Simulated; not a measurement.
# Au3Sb3La3, r2SCAN: a self-consistent calculation at fixed positions

Program: an electronic-structure code (development build), plane waves with its own PAW datasets. The cell is a known structure type with other elements put in, at an estimated volume. It was generated, and needn't be a real material.

## Input

Lengths are in Å, energies in eV and positions fractional. Keys for the starting density, mixing and convergence are left out.

```yaml
crystal:
  lattice:
    - [7.832784, 0.0, 0.0]
    - [-3.916392, 6.783392, 0.0]
    - [0.0, 0.0, 4.374073]
  atoms:
    - { symbol: Au, position: [0.0, 0.0, 0.5] }
    - { symbol: Sb, position: [0.245, 0.0, 0.0] }
    - { symbol: Sb, position: [0.755, 0.755, 0.0] }
    - { symbol: Sb, position: [0.0, 0.245, 0.0] }
    - { symbol: Au, position: [0.3333, 0.6667, 0.0] }
    - { symbol: Au, position: [0.6667, 0.3333, 0.0] }
    - { symbol: La, position: [0.585, 0.0, 0.5] }
    - { symbol: La, position: [0.415, 0.415, 0.5] }
    - { symbol: La, position: [0.0, 0.585, 0.5] }
kpoints:
  mp_grid: { grid: [3, 3, 4], shift: [0.0, 0.0, 0.0] }
magnetization:
  spin_polarized: false
scf:
  occupations: { method: fermi_dirac }
  lower_state_search: "off"
hamiltonian:
  pseudopotentials: { kind: paw }
  xc: r2scan
basis:
  ecutwfc: 500
```

## Result

- Free energy: -77789.1035 eV per cell, -8643.2337 eV per atom (its zero depends on the PAW datasets)
- Energy extrapolated to zero smearing: -77788.9930 eV per cell
- Valence electrons: 135
- k-points at the start of the run: 12
- Spin: not polarised

Electrons near each atom are the smooth valence density's integral over a sphere (radii in Å: Au 1.40, Sb 1.40, La 1.40). The spheres may overlap, only waves up to 11 Å⁻¹ are summed, and the values aren't ionic charges.

| Atom | Electrons |
|---|---|
| Au 1 | 17.95 |
| Sb 2 | 13.14 |
| Sb 3 | 13.14 |
| Sb 4 | 13.14 |
| Au 5 | 17.94 |
| Au 6 | 17.94 |
| La 7 | 8.16 |
| La 8 | 8.16 |
| La 9 | 8.16 |

Long-wave Fourier components of the smooth valence density, as its integral over the cell times exp(-iG·r), in electrons:

| h k l | d, Å | Re | Im |
|---|---|---|---|
| 0 1 0 | 6.783 | 7.78 | 0.00 |
| 1 0 0 | 6.783 | 7.78 | 0.00 |
| 1 -1 0 | 6.783 | 7.77 | 0.00 |
| 0 0 1 | 4.374 | 29.8 | 0.00 |
| 1 1 0 | 3.916 | 25.5 | -9.91 |
| 1 -2 0 | 3.916 | 25.5 | -9.91 |
| 2 -1 0 | 3.916 | 25.5 | 9.91 |
| 0 1 1 | 3.676 | -12.5 | 0.00 |
| 0 1 -1 | 3.676 | -12.5 | 0.00 |
| 1 0 1 | 3.676 | -12.5 | 0.00 |
| 1 0 -1 | 3.676 | -12.5 | 0.00 |
| 1 -1 1 | 3.676 | -12.6 | 0.00 |
| 1 -1 -1 | 3.676 | -12.6 | 0.00 |
| 0 2 0 | 3.392 | -0.49 | 0.00 |

This state isn't known to be the ground state.
